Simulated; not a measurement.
# FeAlF5, PBE: a self-consistent calculation at fixed positions

Program: an electronic-structure code (development build), plane waves with its own PAW datasets. The cell is strained, with displaced atoms. It was generated, and needn't be a real material.

## Input

Lengths are in Å, energies in eV and positions fractional. Keys for the starting density, mixing and convergence are left out.

```yaml
crystal:
  lattice:
    - [0.003486, 0.007643, 3.605535]
    - [3.775621, -3.117022, 1.799743]
    - [3.768985, 3.113249, -1.792464]
  atoms:
    - { symbol: Fe, position: [0.991872, 0.010191, 0.007938] }
    - { symbol: Al, position: [0.980679, 0.508449, 0.486084] }
    - { symbol: F, position: [0.991218, 0.732824, 0.745004] }
    - { symbol: F, position: [0.987694, 0.236991, 0.261954] }
    - { symbol: F, position: [0.488998, 0.509168, 0.480343] }
    - { symbol: F, position: [0.703301, 0.791176, 0.197444] }
    - { symbol: F, position: [0.304802, 0.210791, 0.793201] }
kpoints:
  mp_grid: { grid: [6, 4, 4], shift: [0.5, 0.0, 0.5] }
magnetization:
  spin_polarized: true
scf:
  occupations: { method: fermi_dirac }
hamiltonian:
  pseudopotentials: { kind: paw }
  xc: pbe
total_charge: -1
basis:
  ecutwfc: 420
```

## Result

- Free energy: -9057.4699 eV per cell, -1293.9243 eV per atom (its zero depends on the PAW datasets)
- Energy extrapolated to zero smearing: -9057.4426 eV per cell
- Valence electrons: 55
- k-points at the start of the run: 48
- Spin: collinear
- Total spin moment of the cell: about 3.1 μB

Electrons near each atom are the smooth valence density's integral over a sphere (radii in Å: Fe 1.40, Al 1.40, F 0.96). The spheres may overlap, only waves up to 11 Å⁻¹ are summed, and the values aren't ionic charges. The spin moments are the program's own, from other spheres that don't overlap.

| Atom | Electrons | Spin moment, μB |
|---|---|---|
| Fe 1 | 15.87 | 2.50 |
| Al 2 | 4.45 | 0.01 |
| F 3 | 6.79 | 0.02 |
| F 4 | 6.83 | 0.03 |
| F 5 | 6.85 | 0.00 |
| F 6 | 6.80 | 0.03 |
| F 7 | 6.77 | 0.04 |

Long-wave Fourier components of the smooth valence density, as its integral over the cell times exp(-iG·r), in electrons:

| h k l | d, Å | Re | Im |
|---|---|---|---|
| 0 1 0 | 4.810 | 9.08 | -0.47 |
| 0 0 1 | 4.805 | 9.22 | -1.42 |
| 0 1 1 | 3.772 | 19.6 | -1.65 |
| 1 1 0 | 3.256 | 5.75 | 0.21 |
| 1 0 -1 | 3.251 | 4.96 | 1.42 |
| 1 0 0 | 3.127 | 14.3 | 1.10 |
| 0 1 -1 | 3.119 | 19.2 | 0.40 |
| 1 1 -1 | 3.116 | 15.1 | 3.25 |
| 1 1 1 | 2.409 | -7.41 | -2.59 |
| 1 -1 -1 | 2.406 | -6.76 | 1.87 |
| 0 2 0 | 2.405 | -3.00 | -3.54 |
| 1 2 0 | 2.405 | -5.61 | -2.92 |
| 0 0 2 | 2.402 | -2.69 | 0.14 |
| 1 0 -2 | 2.400 | -6.66 | 1.55 |

This state isn't known to be the ground state.
